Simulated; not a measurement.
# Ho4Zn4, r2SCAN: a self-consistent calculation at fixed positions

Program: an electronic-structure code (development build), plane waves with its own PAW datasets. The cell is a crystal's, with a point defect. It was generated, and needn't be a real material.

## Input

Lengths are in Å, energies in eV and positions fractional. Keys for the starting density, mixing and convergence are left out.

```yaml
crystal:
  lattice:
    - [6.999128, -0.027897, -0.140625]
    - [-0.027897, 7.168562, 0.034206]
    - [-0.070313, 0.017103, 3.542389]
  atoms:
    - { symbol: Ho, position: [0.266761, 0.256673, 0.442745] }
    - { symbol: Zn, position: [0.231532, 0.764654, 0.498139] }
    - { symbol: Zn, position: [0.771807, 0.253302, 0.536876] }
    - { symbol: Zn, position: [0.748917, 0.755202, 0.461721] }
    - { symbol: Zn, position: [0.004995, 0.996346, 0.981904] }
    - { symbol: Ho, position: [0.993643, 0.520764, 0.967087] }
    - { symbol: Ho, position: [0.49145, 0.98449, 0.99771] }
    - { symbol: Ho, position: [0.512171, 0.5063, 0.023565] }
kpoints:
  mp_grid: { grid: [3, 3, 5], shift: [0.0, 0.5, 0.5] }
magnetization:
  spin_polarized: false
scf:
  occupations: { method: fermi_dirac }
hamiltonian:
  pseudopotentials: { kind: paw }
  xc: r2scan
basis:
  ecutwfc: 500
```

## Result

- Free energy: -58614.9917 eV per cell, -7326.8740 eV per atom (its zero depends on the PAW datasets)
- Energy extrapolated to zero smearing: -58614.3079 eV per cell
- Valence electrons: 132
- k-points at the start of the run: 23
- Spin: not polarised

Electrons near each atom are the smooth valence density's integral over a sphere (radii in Å: Ho 1.40, Zn 1.40). The spheres may overlap, only waves up to 11 Å⁻¹ are summed, and the values aren't ionic charges.

| Atom | Electrons |
|---|---|
| Ho 1 | 19.11 |
| Zn 2 | 11.23 |
| Zn 3 | 11.18 |
| Zn 4 | 11.27 |
| Zn 5 | 11.04 |
| Ho 6 | 18.98 |
| Ho 7 | 18.99 |
| Ho 8 | 19.05 |

Long-wave Fourier components of the smooth valence density, as its integral over the cell times exp(-iG·r), in electrons:

| h k l | d, Å | Re | Im |
|---|---|---|---|
| 0 1 0 | 7.168 | -7.51 | -2.63 |
| 1 0 0 | 6.995 | -7.11 | -6.99 |
| 1 -1 0 | 5.025 | 0.49 | -5.08 |
| 1 1 0 | 4.987 | -13.9 | -1.70 |
| 0 2 0 | 3.584 | 10.9 | 2.21 |
| 0 0 1 | 3.540 | 12.4 | -3.34 |
| 2 0 0 | 3.497 | 12.0 | 3.33 |
| 1 0 -1 | 3.211 | -1.39 | -1.20 |
| 1 -2 0 | 3.200 | -8.29 | 10.5 |
| 0 1 1 | 3.186 | -6.24 | 8.82 |
| 1 2 0 | 3.180 | -3.81 | 0.90 |
| 0 1 -1 | 3.162 | -4.09 | 7.75 |
| 2 -1 0 | 3.153 | -12.6 | -7.15 |
| 2 1 0 | 3.134 | 1.86 | 10.3 |

This state isn't known to be the ground state.
